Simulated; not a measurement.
# KSb4O8, a composed functional: a self-consistent calculation at fixed positions

Program: an electronic-structure code (development build), plane waves with its own PAW datasets. The cell is a known structure type with other elements put in, then strained and with its atoms displaced. It was generated, and needn't be a real material.

## Input

Lengths are in Å, energies in eV and positions fractional. Keys for the starting density, mixing and convergence are left out.

```yaml
crystal:
  lattice:
    - [0.00956, 0.000635, 3.504792]
    - [5.714446, -5.744944, 1.766634]
    - [5.735079, 5.775137, -1.736131]
  atoms:
    - { symbol: K, position: [0.594266, 0.974652, 0.007228] }
    - { symbol: Sb, position: [0.138162, 0.169192, 0.494255] }
    - { symbol: Sb, position: [0.319275, 0.449645, 0.184266] }
    - { symbol: Sb, position: [0.782317, 0.814792, 0.475316] }
    - { symbol: Sb, position: [0.573826, 0.551942, 0.790448] }
    - { symbol: O, position: [0.508443, 0.299899, 0.382921] }
    - { symbol: O, position: [0.878657, 0.609972, 0.336678] }
    - { symbol: O, position: [0.40604, 0.713163, 0.632181] }
    - { symbol: O, position: [0.134493, 0.400978, 0.689483] }
    - { symbol: O, position: [0.755459, 0.053458, 0.657523] }
    - { symbol: O, position: [0.749617, 0.328004, 0.023294] }
    - { symbol: O, position: [0.19117, 0.934043, 0.3464] }
    - { symbol: O, position: [0.151422, 0.645139, 0.939184] }
kpoints:
  mp_grid: { grid: [5, 3, 3], shift: [0.0, 0.0, 0.0] }
magnetization:
  spin_polarized: false
scf:
  occupations: { method: gaussian, width: 0.22 }
  lower_state_search: "off"
hamiltonian:
  pseudopotentials: { kind: paw }
  xc:
    exchange: { pbe: { weight: 1.0, kappa: 0.671, mu: 0.2163 } }
    correlation: lda
basis:
  ecutwfc: 420
```

## Result

- Free energy: -32291.4185 eV per cell, -2483.9553 eV per atom (its zero depends on the PAW datasets)
- Energy extrapolated to zero smearing: -32291.3534 eV per cell
- Valence electrons: 117
- k-points at the start of the run: 23
- Spin: not polarised

Electrons near each atom are the smooth valence density's integral over a sphere (radii in Å: K 1.40, Sb 1.40, O 0.95). The spheres may overlap, only waves up to 11 Å⁻¹ are summed, and the values aren't ionic charges.

| Atom | Electrons |
|---|---|
| K 1 | 7.78 |
| Sb 2 | 12.86 |
| Sb 3 | 12.89 |
| Sb 4 | 13.02 |
| Sb 5 | 13.25 |
| O 6 | 5.70 |
| O 7 | 5.61 |
| O 8 | 5.78 |
| O 9 | 5.53 |
| O 10 | 5.51 |
| O 11 | 5.49 |
| O 12 | 5.62 |
| O 13 | 5.57 |

Long-wave Fourier components of the smooth valence density, as its integral over the cell times exp(-iG·r), in electrons:

| h k l | d, Å | Re | Im |
|---|---|---|---|
| 0 0 1 | 8.142 | -18.8 | 0.03 |
| 0 1 0 | 8.100 | -13.7 | 2.26 |
| 0 1 -1 | 5.760 | -10.6 | 1.50 |
| 0 1 1 | 5.725 | -23.2 | -4.03 |
| 0 0 2 | 4.071 | 9.22 | 4.04 |
| 0 2 0 | 4.050 | 7.20 | 0.89 |
| 0 1 -2 | 3.647 | 34.2 | -2.42 |
| 0 2 -1 | 3.635 | 4.49 | 1.58 |
| 0 1 2 | 3.628 | 17.1 | -0.62 |
| 0 2 1 | 3.617 | 34.6 | 5.14 |
| 1 1 0 | 3.356 | -1.79 | 7.04 |
| 1 0 0 | 3.353 | -6.33 | -0.74 |
| 1 1 -1 | 3.353 | 0.06 | 1.47 |
| 1 0 -1 | 3.346 | -3.64 | 5.82 |

This state isn't known to be the ground state.
